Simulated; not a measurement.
# MnF6Sn, r2SCAN: a self-consistent calculation at fixed positions

Program: an electronic-structure code (development build), plane waves with its own PAW datasets. The cell is a known structure type with other elements put in, at an estimated volume. It was generated, and needn't be a real material.

## Input

Lengths are in Å, energies in eV and positions fractional. Keys for the starting density, mixing and convergence are left out.

```yaml
crystal:
  lattice:
    - [5.18353036, 0.0, 0.0]
    - [-2.59176468, 4.48906963, 0.0]
    - [-2.59176468, 1.49635688, 4.57169267]
  atoms:
    - { symbol: Mn, position: [0.5, 0.5, 0.5] }
    - { symbol: F, position: [0.421, 0.981, 0.249] }
    - { symbol: F, position: [0.019, 0.191, 0.249] }
    - { symbol: F, position: [0.809, 0.579, 0.249] }
    - { symbol: F, position: [0.579, 0.019, 0.751] }
    - { symbol: F, position: [0.981, 0.809, 0.751] }
    - { symbol: F, position: [0.191, 0.421, 0.751] }
    - { symbol: Sn, position: [0.0, 0.0, 0.0] }
kpoints:
  mp_grid: { grid: [4, 4, 4], shift: [0.0, 0.0, 0.0] }
magnetization:
  spin_polarized: true
scf:
  occupations: { method: fermi_dirac }
hamiltonian:
  pseudopotentials: { kind: paw }
  xc: r2scan
basis:
  ecutwfc: 500
```

## Result

- Free energy: -14804.8665 eV per cell, -1850.6083 eV per atom (its zero depends on the PAW datasets)
- Energy extrapolated to zero smearing: -14804.8665 eV per cell
- Valence electrons: 71
- k-points at the start of the run: 36 (the crystal's symmetry wasn't imposed)
- Spin: collinear
- Total spin moment of the cell: about 5.0 μB

Electrons near each atom are the smooth valence density's integral over a sphere (radii in Å: Mn 1.40, F 0.96, Sn 1.40). The spheres may overlap, only waves up to 11 Å⁻¹ are summed, and the values aren't ionic charges. The spin moments are the program's own, from other spheres that don't overlap.

| Atom | Electrons | Spin moment, μB |
|---|---|---|
| Mn 1 | 13.42 | 4.49 |
| F 2 | 6.75 | 0.01 |
| F 3 | 6.75 | 0.01 |
| F 4 | 6.75 | 0.01 |
| F 5 | 6.75 | 0.01 |
| F 6 | 6.75 | 0.01 |
| F 7 | 6.75 | 0.01 |
| Sn 8 | 12.90 | 0.00 |

Long-wave Fourier components of the smooth valence density, as its integral over the cell times exp(-iG·r), in electrons:

| h k l | d, Å | Re | Im |
|---|---|---|---|
| 0 0 1 | 4.572 | -1.59 | 0.00 |
| 0 1 0 | 4.266 | 4.09 | 0.00 |
| 1 0 0 | 4.266 | 4.09 | 0.00 |
| 1 -1 -1 | 4.266 | 4.09 | 0.00 |
| 0 1 1 | 3.756 | 16.6 | 0.00 |
| 1 0 -1 | 3.756 | 16.6 | 0.00 |
| 1 -1 0 | 3.756 | 16.6 | 0.00 |
| 1 0 1 | 2.725 | 20.6 | 0.00 |
| 0 1 -1 | 2.725 | 20.6 | 0.00 |
| 1 -1 -2 | 2.725 | 20.6 | 0.00 |
| 1 1 0 | 2.592 | 3.11 | 0.00 |
| 1 -2 -1 | 2.592 | 3.11 | 0.00 |
| 2 -1 -1 | 2.592 | 3.11 | 0.00 |
| 0 1 2 | 2.341 | -6.89 | 0.00 |

This state isn't known to be the ground state.
